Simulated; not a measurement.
# BiRb2Y6, a composed functional: a self-consistent calculation at fixed positions

Program: an electronic-structure code (development build), plane waves with its own PAW datasets. The cell is a known structure type with other elements put in, at an estimated volume. It was generated, and needn't be a real material.

## Input

Lengths are in Å, energies in eV and positions fractional. Keys for the starting density, mixing and convergence are left out.

```yaml
crystal:
  lattice:
    - [0.0, 5.216682, 5.216682]
    - [5.216682, 0.0, 5.216682]
    - [5.216682, 5.216682, 0.0]
  atoms:
    - { symbol: Bi, position: [0.0, 0.0, 0.0] }
    - { symbol: Rb, position: [0.25, 0.25, 0.25] }
    - { symbol: Rb, position: [0.75, 0.75, 0.75] }
    - { symbol: "Y", position: [0.755, 0.245, 0.245] }
    - { symbol: "Y", position: [0.245, 0.755, 0.245] }
    - { symbol: "Y", position: [0.245, 0.755, 0.755] }
    - { symbol: "Y", position: [0.755, 0.245, 0.755] }
    - { symbol: "Y", position: [0.245, 0.245, 0.755] }
    - { symbol: "Y", position: [0.755, 0.755, 0.245] }
kpoints:
  mp_grid: { grid: [2, 2, 2], shift: [0, 0, 0] }
magnetization:
  spin_polarized: false
scf:
  occupations: { method: fermi_dirac }
hamiltonian:
  pseudopotentials: { kind: paw }
  xc: { exchange: pbe, correlation: pbe, exx: { coeff: 0.173 } }
basis:
  ecutwfc: 420
```

## Result

The hybrid ran on the mesh above. Its free energy and density were then corrected to a 3×3×3 mesh, by adding the change that a PBE run showed between the two meshes.

- Free energy: -42024.6771 eV per cell, -4669.4086 eV per atom (its zero depends on the PAW datasets)
- Valence electrons: 99
- k-points at the start of the run: 3
- Spin: not polarised

Electrons near each atom are the smooth valence density's integral over a sphere (radii in Å: Bi 1.40, Rb 1.40, Y 1.40). The spheres may overlap, only waves up to 11 Å⁻¹ are summed, and the values aren't ionic charges.

| Atom | Electrons |
|---|---|
| Bi 1 | 13.90 |
| Rb 2 | 7.55 |
| Rb 3 | 7.55 |
| Y 4 | 9.00 |
| Y 5 | 9.00 |
| Y 6 | 9.00 |
| Y 7 | 9.00 |
| Y 8 | 9.00 |
| Y 9 | 9.00 |

Long-wave Fourier components of the smooth valence density, as its integral over the cell times exp(-iG·r), in electrons:

| h k l | d, Å | Re | Im |
|---|---|---|---|
| 0 0 1 | 6.024 | 14.3 | 0.00 |
| 0 1 0 | 6.024 | 14.3 | 0.00 |
| 1 0 0 | 6.024 | 14.3 | 0.00 |
| 1 1 1 | 6.024 | 14.3 | 0.00 |
| 0 1 1 | 5.217 | 15.1 | 0.00 |
| 1 0 1 | 5.217 | 15.1 | 0.00 |
| 1 1 0 | 5.217 | 15.1 | 0.00 |
| 0 1 -1 | 3.689 | 7.34 | 0.00 |
| 1 0 -1 | 3.689 | 7.34 | 0.00 |
| 1 1 2 | 3.689 | 7.34 | 0.00 |
| 1 2 1 | 3.689 | 7.34 | 0.00 |
| 1 -1 0 | 3.689 | 7.34 | 0.00 |
| 2 1 1 | 3.689 | 7.34 | 0.00 |
| 1 1 -1 | 3.146 | 7.81 | 0.00 |

This state isn't known to be the ground state.
